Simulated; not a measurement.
# HgAs2O6, r2SCAN: a self-consistent calculation at fixed positions

Program: an electronic-structure code (development build), plane waves with its own PAW datasets. The cell is a known structure type with other elements put in, at an estimated volume, with no exact symmetry. It was generated, and needn't be a real material.

## Input

Lengths are in Å, energies in eV and positions fractional. Keys for the starting density, mixing and convergence are left out.

```yaml
crystal:
  lattice:
    - [5.05272853, 0.04635397, -0.1042282]
    - [-2.48622035, 4.36431332, 0.00787225]
    - [-0.1071316, -0.05250873, 5.22737889]
  atoms:
    - { symbol: Hg, position: [0.009288, 0.972762, 0.992469] }
    - { symbol: As, position: [0.353797, 0.642569, 0.497692] }
    - { symbol: As, position: [0.699214, 0.281948, 0.522947] }
    - { symbol: O, position: [0.43017, 0.006607, 0.299154] }
    - { symbol: O, position: [0.050966, 0.415609, 0.313494] }
    - { symbol: O, position: [0.600433, 0.572572, 0.286732] }
    - { symbol: O, position: [0.007116, 0.624265, 0.714392] }
    - { symbol: O, position: [0.638544, 0.998162, 0.689719] }
    - { symbol: O, position: [0.437807, 0.432539, 0.696733] }
kpoints:
  mp_grid: { grid: [4, 4, 4], shift: [0.5, 0.5, 0.5] }
magnetization:
  spin_polarized: false
scf:
  occupations: { method: fermi_dirac, width: 0.0417 }
  lower_state_search: "off"
hamiltonian:
  pseudopotentials: { kind: paw }
  xc: r2scan
basis:
  ecutwfc: 500
```

## Result

- Free energy: -26959.7620 eV per cell, -2995.5291 eV per atom (its zero depends on the PAW datasets)
- Energy extrapolated to zero smearing: -26959.7620 eV per cell
- Valence electrons: 86
- k-points at the start of the run: 32
- Spin: not polarised

Electrons near each atom are the smooth valence density's integral over a sphere (radii in Å: Hg 1.40, As 1.40, O 0.95). The spheres may overlap, only waves up to 11 Å⁻¹ are summed, and the values aren't ionic charges.

| Atom | Electrons |
|---|---|
| Hg 1 | 18.19 |
| As 2 | 16.42 |
| As 3 | 16.13 |
| O 4 | 5.74 |
| O 5 | 5.85 |
| O 6 | 5.66 |
| O 7 | 5.65 |
| O 8 | 6.00 |
| O 9 | 5.84 |

Long-wave Fourier components of the smooth valence density, as the integral over the cell of the density times exp(-iG·r), in electrons:

| h k l | d, Å | Re | Im |
|---|---|---|---|
| 0 0 1 | 5.223 | -18.3 | 2.33 |
| 1 0 0 | 4.410 | -2.33 | 1.90 |
| 0 1 0 | 4.386 | -1.74 | 1.40 |
| 1 -1 0 | 4.343 | -2.66 | 2.93 |
| 1 0 -1 | 3.448 | 28.9 | -4.10 |
| 0 1 -1 | 3.392 | 23.8 | 3.81 |
| 1 -1 -1 | 3.382 | 25.2 | -9.14 |
| 0 1 1 | 3.327 | 22.9 | 5.45 |
| 1 -1 1 | 3.298 | 27.3 | -9.07 |
| 1 0 1 | 3.296 | 21.2 | -0.83 |
| 0 0 2 | 2.612 | 9.11 | -1.21 |
| 1 1 0 | 2.550 | 19.8 | 5.48 |
| 2 -1 0 | 2.525 | 15.4 | -10.5 |
| 1 -2 0 | 2.511 | 11.1 | -12.5 |

This state isn't known to be the ground state.
